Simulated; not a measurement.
# Re7Sc4Pb, PBE: a self-consistent calculation at fixed positions

Program: an electronic-structure code (development build), plane waves with its own PAW datasets. The cell is a crystal's, with a point defect. It was generated, and needn't be a real material.

## Input

Lengths are in Å, energies in eV and positions fractional. Keys for the starting density, mixing and convergence are left out.

```yaml
crystal:
  lattice:
    - [5.505119, -0.004343, -0.04797]
    - [-2.756321, 4.685795, 0.04203]
    - [-0.078194, 0.033964, 8.644311]
  atoms:
    - { symbol: Re, position: [0.970075, 0.954672, 0.003055] }
    - { symbol: Re, position: [0.025143, 0.01529, 0.50919] }
    - { symbol: Sc, position: [0.378843, 0.700145, 0.062466] }
    - { symbol: Sc, position: [0.644673, 0.33146, 0.56522] }
    - { symbol: Sc, position: [0.348816, 0.653716, 0.453267] }
    - { symbol: Sc, position: [0.673241, 0.35286, 0.937041] }
    - { symbol: Re, position: [0.835937, 0.665886, 0.221516] }
    - { symbol: Re, position: [0.158263, 0.820858, 0.724493] }
    - { symbol: Pb, position: [0.3395, 0.179386, 0.238327] }
    - { symbol: Re, position: [0.16941, 0.33983, 0.749123] }
    - { symbol: Re, position: [0.802889, 0.165647, 0.232809] }
    - { symbol: Re, position: [0.633984, 0.793276, 0.753054] }
kpoints:
  mp_grid: { grid: [4, 4, 2], shift: [0.5, 0.0, 0.0] }
magnetization:
  spin_polarized: false
scf:
  occupations: { method: fermi_dirac }
  lower_state_search: "off"
hamiltonian:
  pseudopotentials: { kind: paw }
  xc: pbe
basis:
  ecutwfc: 420
```

## Result

- Free energy: -96525.6707 eV per cell, -8043.8059 eV per atom (its zero depends on the PAW datasets)
- Energy extrapolated to zero smearing: -96525.5093 eV per cell
- Valence electrons: 163
- k-points at the start of the run: 16
- Spin: not polarised

Electrons near each atom are the smooth valence density's integral over a sphere (radii in Å: Re 1.40, Sc 1.40, Pb 1.40). The spheres may overlap, only waves up to 11 Å⁻¹ are summed, and the values aren't ionic charges.

| Atom | Electrons |
|---|---|
| Re 1 | 13.96 |
| Re 2 | 13.76 |
| Sc 3 | 9.62 |
| Sc 4 | 9.53 |
| Sc 5 | 9.55 |
| Sc 6 | 9.60 |
| Re 7 | 13.96 |
| Re 8 | 13.79 |
| Pb 9 | 12.58 |
| Re 10 | 13.76 |
| Re 11 | 13.72 |
| Re 12 | 13.76 |

Long-wave Fourier components of the smooth valence density, as its integral over the cell times exp(-iG·r), in electrons:

| h k l | d, Å | Re | Im |
|---|---|---|---|
| 0 0 1 | 8.643 | 2.64 | 2.91 |
| 1 -1 0 | 4.749 | 19.1 | -1.92 |
| 1 0 0 | 4.743 | 10.9 | 2.69 |
| 0 1 0 | 4.684 | 12.3 | 5.36 |
| 0 0 2 | 4.322 | -17.8 | -14.1 |
| 1 -1 -1 | 4.196 | 8.91 | -2.75 |
| 1 0 -1 | 4.178 | -12.4 | 8.87 |
| 1 0 1 | 4.138 | 12.4 | 10.1 |
| 0 1 1 | 4.131 | -9.57 | 0.70 |
| 1 -1 1 | 4.129 | -7.62 | 1.42 |
| 0 1 -1 | 4.104 | 9.72 | 7.33 |
| 1 -1 -2 | 3.227 | 7.06 | -0.92 |
| 1 0 -2 | 3.212 | -0.07 | 2.55 |
| 0 1 2 | 3.188 | 5.75 | -1.53 |

This state isn't known to be the ground state.
